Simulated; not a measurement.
# Ba3In2O6, r2SCAN: a self-consistent calculation at fixed positions

Program: an electronic-structure code (development build), plane waves with its own PAW datasets. The cell is a known structure type with other elements put in, at an estimated volume, with no exact symmetry. It was generated, and needn't be a real material.

## Input

Lengths are in Å, energies in eV and positions fractional. Keys for the starting density, mixing and convergence are left out.

```yaml
crystal:
  lattice:
    - [0.00140745, 4.2666503, -0.01394469]
    - [4.25534914, 0.00140745, -0.00702203]
    - [2.14657929, 2.17017433, -11.0488726]
  atoms:
    - { symbol: Ba, position: [0.488522, 0.494541, 0.004751] }
    - { symbol: Ba, position: [0.262032, 0.28534, 0.356409] }
    - { symbol: Ba, position: [0.636905, 0.690244, 0.636642] }
    - { symbol: In, position: [0.08056, 0.121049, 0.80854] }
    - { symbol: In, position: [0.922645, 0.893274, 0.197361] }
    - { symbol: O, position: [0.624758, 0.027353, 0.810571] }
    - { symbol: O, position: [0.039101, 0.543047, 0.836269] }
    - { symbol: O, position: [0.488425, 0.855839, 0.173364] }
    - { symbol: O, position: [0.929934, 0.389275, 0.17061] }
    - { symbol: O, position: [0.226857, 0.21204, 0.599788] }
    - { symbol: O, position: [0.857774, 0.822159, 0.4033] }
kpoints:
  mp_grid: { grid: [4, 4, 2], shift: [0.0, 0.0, 0.5] }
magnetization:
  spin_polarized: false
scf:
  occupations: { method: fermi_dirac, width: 0.1318 }
  lower_state_search: "off"
hamiltonian:
  pseudopotentials: { kind: paw }
  xc: r2scan
basis:
  ecutwfc: 500
```

## Result

- Free energy: -32536.9935 eV per cell, -2957.9085 eV per atom (its zero depends on the PAW datasets)
- Energy extrapolated to zero smearing: -32536.9752 eV per cell
- Valence electrons: 92
- k-points at the start of the run: 16
- Spin: not polarised

Electrons near each atom are the smooth valence density's integral over a sphere (radii in Å: Ba 1.40, In 1.40, O 0.95). The spheres may overlap, only waves up to 11 Å⁻¹ are summed, and the values aren't ionic charges.

| Atom | Electrons |
|---|---|
| Ba 1 | 7.38 |
| Ba 2 | 7.39 |
| Ba 3 | 7.36 |
| In 4 | 11.85 |
| In 5 | 11.73 |
| O 6 | 5.68 |
| O 7 | 5.72 |
| O 8 | 5.71 |
| O 9 | 5.69 |
| O 10 | 5.56 |
| O 11 | 5.59 |

Long-wave Fourier components of the smooth valence density, as its integral over the cell times exp(-iG·r), in electrons:

| h k l | d, Å | Re | Im |
|---|---|---|---|
| 0 0 1 | 11.038 | 6.97 | -0.42 |
| 0 0 2 | 5.519 | -21.4 | -0.50 |
| 1 0 1 | 4.194 | 6.07 | 0.12 |
| 1 0 0 | 4.184 | 12.0 | 1.35 |
| 0 1 1 | 4.181 | 6.84 | -0.13 |
| 0 1 0 | 4.176 | 8.24 | -0.22 |
| 1 0 2 | 3.702 | -8.89 | 4.90 |
| 0 1 2 | 3.689 | -7.24 | 1.79 |
| 1 0 -1 | 3.681 | -5.41 | 4.64 |
| 0 0 3 | 3.679 | -19.2 | 0.11 |
| 0 1 -1 | 3.679 | -12.1 | 0.71 |
| 1 0 3 | 3.078 | -15.0 | -5.80 |
| 0 1 3 | 3.069 | -14.0 | -3.51 |
| 0 1 -2 | 3.059 | -16.7 | -1.57 |

This state isn't known to be the ground state.
